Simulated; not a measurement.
# Pb2Pt6La2, r2SCAN with spin-orbit coupling: a self-consistent calculation at fixed positions

Program: an electronic-structure code (development build), plane waves with its own PAW datasets. The cell is a known structure type with other elements put in, then strained and with its atoms displaced. It was generated, and needn't be a real material.

## Input

Lengths are in Å, energies in eV and positions fractional. Keys for the starting density, mixing and convergence are left out.

```yaml
crystal:
  lattice:
    - [3.308054, 2.004281, 5.352657]
    - [-3.418679, 2.121915, 5.379188]
    - [0.046561, -3.844779, 5.264988]
  atoms:
    - { symbol: Pb, position: [0.013441, 0.001616, 0.004855] }
    - { symbol: Pb, position: [0.489773, 0.502085, 0.487037] }
    - { symbol: Pt, position: [0.745204, 0.751776, 0.255034] }
    - { symbol: Pt, position: [0.252911, 0.740378, 0.754036] }
    - { symbol: Pt, position: [0.74944, 0.241738, 0.74512] }
    - { symbol: Pt, position: [0.256583, 0.238117, 0.762665] }
    - { symbol: Pt, position: [0.753408, 0.261118, 0.242471] }
    - { symbol: Pt, position: [0.228577, 0.740971, 0.271022] }
    - { symbol: La, position: [0.254816, 0.243007, 0.235054] }
    - { symbol: La, position: [0.74484, 0.742878, 0.761571] }
kpoints:
  mp_grid: { grid: [4, 3, 4], shift: [0.0, 0.5, 0.5] }
magnetization:
  noncollinear: true
  spin_orbit: true
scf:
  occupations: { method: fermi_dirac, width: 0.0119 }
hamiltonian:
  pseudopotentials: { kind: paw_fr }
  xc: r2scan
basis:
  ecutwfc: 500
```

## Result

- Free energy: -111342.9043 eV per cell, -11134.2904 eV per atom (its zero depends on the PAW datasets)
- Energy extrapolated to zero smearing: -111342.9039 eV per cell
- Valence electrons: 158
- k-points at the start of the run: 24
- Spin: spinor wavefunctions, with every site's spin moment under 0.01 μB

Electrons near each atom are the smooth valence density's integral over a sphere (radii in Å: Pb 1.40, Pt 1.40, La 1.40). The spheres may overlap, only waves up to 11 Å⁻¹ are summed, and the values aren't ionic charges.

| Atom | Electrons |
|---|---|
| Pb 1 | 13.37 |
| Pb 2 | 13.46 |
| Pt 3 | 17.18 |
| Pt 4 | 17.32 |
| Pt 5 | 17.18 |
| Pt 6 | 17.35 |
| Pt 7 | 17.49 |
| Pt 8 | 17.53 |
| La 9 | 8.06 |
| La 10 | 8.05 |

Long-wave Fourier components of the smooth valence density, as its integral over the cell times exp(-iG·r), in electrons:

| h k l | d, Å | Re | Im |
|---|---|---|---|
| 0 1 0 | 5.604 | -0.77 | 0.08 |
| 0 0 1 | 5.476 | 0.70 | -1.15 |
| 1 0 0 | 5.436 | 0.45 | -1.52 |
| 1 1 1 | 5.330 | -2.64 | -2.90 |
| 1 1 0 | 4.829 | 36.4 | 1.02 |
| 1 0 1 | 4.711 | 36.2 | -2.43 |
| 0 1 1 | 4.648 | 36.3 | -1.25 |
| 0 1 -1 | 3.448 | 2.34 | -5.46 |
| 1 -1 0 | 3.362 | 1.84 | -1.27 |
| 1 2 1 | 3.352 | 1.58 | 4.25 |
| 1 0 -1 | 3.346 | 1.40 | 1.67 |
| 2 1 1 | 3.300 | 1.67 | -2.91 |
| 1 1 2 | 3.258 | 1.22 | -1.37 |
| 1 2 0 | 2.941 | -5.21 | -1.24 |

This state isn't known to be the ground state.
